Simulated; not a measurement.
# Br8Yb4, a composed functional: a self-consistent calculation at fixed positions

Program: an electronic-structure code (development build), plane waves with its own PAW datasets. The cell is a known structure type with other elements put in, at an estimated volume. It was generated, and needn't be a real material.

## Input

Lengths are in Å, energies in eV and positions fractional. Keys for the starting density, mixing and convergence are left out.

```yaml
crystal:
  lattice:
    - [7.13049652, 0.0, 0.0]
    - [0.0, 7.71936368, 0.0]
    - [-1.08292164, 0.0, 7.28075032]
  atoms:
    - { symbol: Br, position: [0.401, 0.109, 0.216] }
    - { symbol: Br, position: [0.599, 0.609, 0.284] }
    - { symbol: Br, position: [0.599, 0.891, 0.784] }
    - { symbol: Br, position: [0.401, 0.391, 0.716] }
    - { symbol: Yb, position: [0.214, 0.447, 0.305] }
    - { symbol: Yb, position: [0.786, 0.947, 0.195] }
    - { symbol: Yb, position: [0.786, 0.553, 0.695] }
    - { symbol: Yb, position: [0.214, 0.053, 0.805] }
    - { symbol: Br, position: [0.923, 0.27, 0.005] }
    - { symbol: Br, position: [0.077, 0.77, 0.495] }
    - { symbol: Br, position: [0.077, 0.73, 0.995] }
    - { symbol: Br, position: [0.923, 0.23, 0.505] }
kpoints:
  mp_grid: { grid: [3, 3, 3], shift: [0.5, 0.0, 0.0] }
magnetization:
  spin_polarized: false
scf:
  occupations: { method: fermi_dirac }
  lower_state_search: standard
hamiltonian:
  pseudopotentials: { kind: paw }
  xc: { exchange: r2scan, correlation: pbe }
basis:
  ecutwfc: 500
```

## Result

- Free energy: -77579.4708 eV per cell, -6464.9559 eV per atom (its zero depends on the PAW datasets)
- Energy extrapolated to zero smearing: -77579.4666 eV per cell
- Valence electrons: 152
- k-points at the start of the run: 10
- Spin: not polarised

Electrons near each atom are the smooth valence density's integral over a sphere (radii in Å: Br 1.40, Yb 1.40). The spheres may overlap, only waves up to 11 Å⁻¹ are summed, and the values aren't ionic charges.

| Atom | Electrons |
|---|---|
| Br 1 | 6.14 |
| Br 2 | 6.14 |
| Br 3 | 6.14 |
| Br 4 | 6.14 |
| Yb 5 | 21.94 |
| Yb 6 | 21.94 |
| Yb 7 | 21.94 |
| Yb 8 | 21.94 |
| Br 9 | 6.15 |
| Br 10 | 6.15 |
| Br 11 | 6.15 |
| Br 12 | 6.15 |

Long-wave Fourier components of the smooth valence density, as the integral over the cell of the density times exp(-iG·r), in electrons:

| h k l | d, Å | Re | Im |
|---|---|---|---|
| 1 0 0 | 7.053 | 21.2 | 0.00 |
| 0 1 1 | 5.296 | 27.2 | 0.00 |
| 0 1 -1 | 5.296 | 27.2 | 0.00 |
| 1 1 0 | 5.207 | -24.1 | 0.00 |
| 1 -1 0 | 5.207 | 24.1 | 0.00 |
| 1 1 -1 | 4.471 | -58.5 | 0.00 |
| 1 -1 -1 | 4.471 | -58.5 | 0.00 |
| 1 1 1 | 4.033 | 59.0 | 0.00 |
| 1 -1 1 | 4.033 | 59.0 | 0.00 |
| 0 2 0 | 3.860 | 45.5 | 0.00 |
| 0 0 2 | 3.640 | -54.7 | 0.00 |
| 2 0 0 | 3.526 | -51.2 | 0.00 |
| 1 0 -2 | 3.448 | -29.8 | 0.00 |
| 0 2 1 | 3.410 | 27.6 | 0.00 |

This state isn't known to be the ground state.
